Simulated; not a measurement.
# O2Na5SOs, a composed functional: a self-consistent calculation at fixed positions

Program: an electronic-structure code (development build), plane waves with its own PAW datasets. The cell is a known structure type with other elements put in, then strained and with its atoms displaced. It was generated, and needn't be a real material.

## Input

Lengths are in Å, energies in eV and positions fractional. Keys for the starting density, mixing and convergence are left out.

```yaml
crystal:
  lattice:
    - [4.531461, -0.008469, -0.005229]
    - [-0.008469, 4.674999, -0.030806]
    - [-0.009291, -0.054737, 8.291059]
  atoms:
    - { symbol: O, position: [0.004665, 0.988313, 0.227087] }
    - { symbol: O, position: [0.984163, 0.003269, 0.788542] }
    - { symbol: Na, position: [0.01388, 0.484103, 0.256964] }
    - { symbol: Na, position: [0.495241, 0.012378, 0.261327] }
    - { symbol: Na, position: [0.995157, 0.497774, 0.740961] }
    - { symbol: Na, position: [0.504513, 0.001449, 0.73464] }
    - { symbol: S, position: [0.490317, 0.467108, 0.506795] }
    - { symbol: Na, position: [6.6e-05, 0.98142, 0.501273] }
    - { symbol: Os, position: [0.008611, 0.987485, 0.013316] }
kpoints:
  mp_grid: { grid: [4, 4, 2], shift: [0.5, 0.5, 0.0] }
magnetization:
  spin_polarized: false
scf:
  occupations: { method: fermi_dirac, width: 0.0162 }
  lower_state_search: "off"
hamiltonian:
  pseudopotentials: { kind: paw }
  xc: { exchange: r2scan, correlation: pbe }
total_charge: -2
basis:
  ecutwfc: 500
```

## Result

- Free energy: -20870.3990 eV per cell, -2318.9332 eV per atom (its zero depends on the PAW datasets)
- Energy extrapolated to zero smearing: -20870.3891 eV per cell
- Valence electrons: 81
- k-points at the start of the run: 16
- Spin: not polarised

Electrons near each atom are the smooth valence density's integral over a sphere (radii in Å: O 0.95, Na 1.40, S 1.32, Os 1.40). The spheres may overlap, only waves up to 11 Å⁻¹ are summed, and the values aren't ionic charges.

| Atom | Electrons |
|---|---|
| O 1 | 5.91 |
| O 2 | 5.82 |
| Na 3 | 8.42 |
| Na 4 | 8.48 |
| Na 5 | 8.39 |
| Na 6 | 8.45 |
| S 7 | 5.37 |
| Na 8 | 8.45 |
| Os 9 | 15.58 |

Long-wave Fourier components of the smooth valence density, as its integral over the cell times exp(-iG·r), in electrons:

| h k l | d, Å | Re | Im |
|---|---|---|---|
| 0 0 1 | 8.290 | 1.03 | -1.06 |
| 0 1 0 | 4.675 | 26.6 | -0.29 |
| 1 0 0 | 4.531 | 26.3 | -1.02 |
| 0 0 2 | 4.145 | -15.6 | -2.09 |
| 0 1 -1 | 4.095 | 10.2 | 2.15 |
| 0 1 1 | 4.049 | 8.97 | -0.15 |
| 1 0 -1 | 3.980 | 12.4 | 0.83 |
| 1 0 1 | 3.972 | 8.42 | -1.39 |
| 1 -1 0 | 3.260 | 1.68 | -1.91 |
| 1 1 0 | 3.248 | 1.54 | 2.63 |
| 0 1 -2 | 3.122 | 4.31 | 2.79 |
| 0 1 2 | 3.081 | 4.90 | 1.30 |
| 1 0 -2 | 3.062 | 4.57 | -0.16 |
| 1 0 2 | 3.055 | 4.17 | -1.01 |

This state isn't known to be the ground state.
